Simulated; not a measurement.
# S2SmRb, r2SCAN: a self-consistent calculation at fixed positions

Program: an electronic-structure code (development build), plane waves with its own PAW datasets. The cell is a known structure type with other elements put in, at an estimated volume. It was generated, and needn't be a real material.

## Input

Lengths are in Å, energies in eV and positions fractional. Keys for the starting density, mixing and convergence are left out.

```yaml
crystal:
  lattice:
    - [2.108282, 3.651649, 0.0]
    - [-2.108282, 3.651649, 0.0]
    - [0.0, -2.434433, 7.765683]
  atoms:
    - { symbol: S, position: [0.2337, 0.2337, 0.7011] }
    - { symbol: S, position: [0.7663, 0.7663, 0.2989] }
    - { symbol: Sm, position: [0.5, 0.5, 0.5] }
    - { symbol: Rb, position: [0.0, 0.0, 0.0] }
kpoints:
  mp_grid: { grid: [5, 5, 3], shift: [0.0, 0.0, 0.0] }
magnetization:
  spin_polarized: false
scf:
  occupations: { method: fermi_dirac }
  lower_state_search: standard
hamiltonian:
  pseudopotentials: { kind: paw }
  xc: r2scan
basis:
  ecutwfc: 500
```

## Result

- Free energy: -13350.7623 eV per cell, -3337.6906 eV per atom (its zero depends on the PAW datasets)
- Energy extrapolated to zero smearing: -13350.6504 eV per cell
- Valence electrons: 37
- k-points at the start of the run: 24
- Spin: not polarised

Electrons near each atom are the smooth valence density's integral over a sphere (radii in Å: S 1.32, Sm 1.40, Rb 1.40). The spheres may overlap, only waves up to 11 Å⁻¹ are summed, and the values aren't ionic charges.

| Atom | Electrons |
|---|---|
| S 1 | 5.33 |
| S 2 | 5.33 |
| Sm 3 | 13.52 |
| Rb 4 | 7.47 |

Long-wave Fourier components of the smooth valence density, as its integral over the cell times exp(-iG·r), in electrons:

| h k l | d, Å | Re | Im |
|---|---|---|---|
| 0 0 1 | 7.766 | -9.72 | 0.00 |
| 0 0 2 | 3.883 | 9.73 | 0.00 |
| 0 1 0 | 3.608 | -4.15 | 0.00 |
| 1 0 0 | 3.608 | -4.15 | 0.00 |
| 1 1 -1 | 3.608 | -4.15 | 0.00 |
| 0 1 -1 | 3.484 | 8.12 | 0.00 |
| 1 0 -1 | 3.484 | 8.12 | 0.00 |
| 1 1 0 | 3.484 | 8.10 | 0.00 |
| 0 1 1 | 3.094 | 18.4 | 0.00 |
| 1 0 1 | 3.094 | 18.4 | 0.00 |
| 1 1 -2 | 3.094 | 18.4 | 0.00 |
| 0 1 -2 | 2.874 | -1.90 | 0.00 |
| 1 0 -2 | 2.874 | -1.90 | 0.00 |
| 1 1 1 | 2.874 | -1.88 | 0.00 |

This state isn't known to be the ground state.
